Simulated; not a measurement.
# S4Zr2, a composed functional: a self-consistent calculation at fixed positions

Program: an electronic-structure code (development build), plane waves with its own PAW datasets. The cell is a known structure type with other elements put in, then strained and with its atoms displaced. It was generated, and needn't be a real material.

## Input

Lengths are in Å, energies in eV and positions fractional. Keys for the starting density, mixing and convergence are left out.

```yaml
crystal:
  lattice:
    - [3.733387, -6.0e-06, 0.000133]
    - [-6.0e-06, 3.73472, -5.9e-05]
    - [0.000302, -0.000133, 8.488499]
  atoms:
    - { symbol: S, position: [0.999305, 0.965075, 0.006517] }
    - { symbol: S, position: [0.494187, 0.494229, 0.997391] }
    - { symbol: S, position: [0.008337, 0.459492, 0.625127] }
    - { symbol: S, position: [0.480924, 0.985645, 0.371893] }
    - { symbol: Zr, position: [0.995927, 0.508349, 0.265693] }
    - { symbol: Zr, position: [0.464648, 0.058979, 0.725433] }
kpoints:
  mp_grid: { grid: [3, 3, 1], shift: [0, 0, 0] }
magnetization:
  spin_polarized: false
scf:
  occupations: { method: fermi_dirac }
hamiltonian:
  pseudopotentials: { kind: paw }
  xc: { preset: r2scan0, exx: 0.367 }
basis:
  ecutwfc: 500
```

## Result

The hybrid ran on the mesh above. Its free energy and density were then corrected to a 5×5×2 mesh, by adding the change that an r2SCAN run showed between the two meshes.

- Free energy: -12015.7351 eV per cell, -2002.6225 eV per atom (its zero depends on the PAW datasets)
- Valence electrons: 48
- k-points at the start of the run: 5
- Spin: not polarised

Electrons near each atom are the smooth valence density's integral over a sphere (radii in Å: S 1.32, Zr 1.40). The spheres may overlap, only waves up to 11 Å⁻¹ are summed, and the values aren't ionic charges.

| Atom | Electrons |
|---|---|
| S 1 | 5.29 |
| S 2 | 5.28 |
| S 3 | 5.47 |
| S 4 | 5.40 |
| Zr 5 | 9.64 |
| Zr 6 | 9.75 |

Long-wave Fourier components of the smooth valence density, as its integral over the cell times exp(-iG·r), in electrons:

| h k l | d, Å | Re | Im |
|---|---|---|---|
| 0 0 1 | 8.489 | 0.54 | -0.27 |
| 0 0 2 | 4.244 | -7.61 | -1.10 |
| 0 1 0 | 3.735 | -0.47 | -2.24 |
| 1 0 0 | 3.733 | 0.18 | -2.18 |
| 0 1 -1 | 3.418 | -4.04 | -6.61 |
| 0 1 1 | 3.418 | 3.22 | 9.17 |
| 1 0 1 | 3.417 | 1.77 | -7.97 |
| 1 0 -1 | 3.417 | -1.17 | 9.02 |
| 0 0 3 | 2.829 | 12.1 | 0.23 |
| 0 1 -2 | 2.804 | 1.86 | 0.16 |
| 0 1 2 | 2.804 | -1.15 | 3.81 |
| 1 0 2 | 2.803 | -0.42 | -1.38 |
| 1 0 -2 | 2.803 | 0.08 | 3.30 |
| 1 -1 0 | 2.640 | -8.80 | -3.02 |

This state isn't known to be the ground state.
